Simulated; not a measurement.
# TbAg2In, PBE: a self-consistent calculation at fixed positions

Program: an electronic-structure code (development build), plane waves with its own PAW datasets. The cell is a known structure type with other elements put in, at an estimated volume. It was generated, and needn't be a real material.

## Input

Lengths are in Å, energies in eV and positions fractional. Keys for the starting density, mixing and convergence are left out.

```yaml
crystal:
  lattice:
    - [0.0, 3.494563, 3.494563]
    - [3.494563, 0.0, 3.494563]
    - [3.494563, 3.494563, 0.0]
  atoms:
    - { symbol: Tb, position: [0.5, 0.5, 0.5] }
    - { symbol: Ag, position: [0.25, 0.25, 0.25] }
    - { symbol: Ag, position: [0.75, 0.75, 0.75] }
    - { symbol: In, position: [0.0, 0.0, 0.0] }
kpoints:
  mp_grid: { grid: [5, 5, 5], shift: [0.0, 0.0, 0.0] }
magnetization:
  spin_polarized: false
scf:
  occupations: { method: fermi_dirac }
  lower_state_search: "off"
hamiltonian:
  pseudopotentials: { kind: paw }
  xc: pbe
basis:
  ecutwfc: 420
```

## Result

- Free energy: -30718.9715 eV per cell, -7679.7429 eV per atom (its zero depends on the PAW datasets)
- Energy extrapolated to zero smearing: -30718.5267 eV per cell
- Valence electrons: 70
- k-points at the start of the run: 10
- Spin: not polarised

Electrons near each atom are the smooth valence density's integral over a sphere (radii in Å: Tb 1.40, Ag 1.40, In 1.40). The spheres may overlap, only waves up to 11 Å⁻¹ are summed, and the values aren't ionic charges.

| Atom | Electrons |
|---|---|
| Tb 1 | 16.90 |
| Ag 2 | 18.11 |
| Ag 3 | 18.11 |
| In 4 | 11.46 |

Long-wave Fourier components of the smooth valence density, as its integral over the cell times exp(-iG·r), in electrons:

| h k l | d, Å | Re | Im |
|---|---|---|---|
| 0 0 1 | 4.035 | -4.65 | 0.00 |
| 0 1 0 | 4.035 | -4.65 | 0.00 |
| 1 0 0 | 4.035 | -4.65 | 0.00 |
| 1 1 1 | 4.035 | -4.65 | 0.00 |
| 0 1 1 | 3.495 | -6.42 | 0.00 |
| 1 0 1 | 3.495 | -6.42 | 0.00 |
| 1 1 0 | 3.495 | -6.42 | 0.00 |
| 1 2 1 | 2.471 | 37.4 | 0.00 |
| 2 1 1 | 2.471 | 37.4 | 0.00 |
| 0 1 -1 | 2.471 | 37.4 | 0.00 |
| 1 0 -1 | 2.471 | 37.4 | 0.00 |
| 1 1 2 | 2.471 | 37.4 | 0.00 |
| 1 -1 0 | 2.471 | 37.4 | 0.00 |
| 0 1 2 | 2.107 | -3.22 | 0.00 |

This state isn't known to be the ground state.
